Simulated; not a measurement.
# O, PBE: a self-consistent calculation at fixed positions

Program: an electronic-structure code (development build), plane waves with its own PAW datasets. The system is an isolated atom, molecule or cluster in a periodic box.

## Input

Lengths are in Å, energies in eV and positions fractional. Keys for the starting density, mixing and convergence are left out.

```yaml
crystal:
  lattice:
    - [8.502768, 0.0, 0.0]
    - [0.0, 9.175834, 0.0]
    - [0.0, 0.0, 8.943763]
  atoms:
    - { symbol: O, position: [0.044816, 0.5823, 0.123294] }
kpoints:
  mp_grid: { grid: [1, 1, 1], shift: [0.0, 0.0, 0.0] }
magnetization:
  spin_polarized: false
scf:
  occupations: { method: fermi_dirac }
  lower_state_search: "off"
hamiltonian:
  pseudopotentials: { kind: paw }
  xc: pbe
basis:
  ecutwfc: 420
```

## Result

- Free energy: -560.3390 eV per cell, -560.3390 eV per atom (its zero depends on the PAW datasets)
- Energy extrapolated to zero smearing: -560.1481 eV per cell
- Valence electrons: 6
- k-points at the start of the run: 1
- Spin: not polarised

Electrons near each atom are the smooth valence density's integral over a sphere (radii in Å: O 0.95). The spheres may overlap, only waves up to 11 Å⁻¹ are summed, and the values aren't ionic charges.

| Atom | Electrons |
|---|---|
| O 1 | 5.00 |

Long-wave Fourier components of the smooth valence density, as its integral over the cell times exp(-iG·r), in electrons:

| h k l | d, Å | Re | Im |
|---|---|---|---|
| 0 1 0 | 9.176 | -5.00 | 2.84 |
| 0 0 1 | 8.944 | 4.10 | -4.01 |
| 1 0 0 | 8.503 | 5.49 | -1.59 |
| 0 1 1 | 6.405 | -1.52 | 5.29 |
| 0 1 -1 | 6.405 | -5.33 | -1.40 |
| 1 1 0 | 6.237 | -3.82 | 3.93 |
| 1 -1 0 | 6.237 | -5.33 | -1.28 |
| 1 0 1 | 6.162 | 2.69 | -4.76 |
| 1 0 -1 | 6.162 | 4.82 | 2.59 |
| 1 1 1 | 5.116 | 0.01 | 5.25 |
| 1 1 -1 | 5.116 | -5.25 | 0.13 |
| 1 -1 1 | 5.116 | -4.51 | 2.70 |
| 1 -1 -1 | 5.116 | -2.79 | -4.45 |
| 0 2 0 | 4.588 | 2.60 | -4.38 |

This state isn't known to be the ground state.
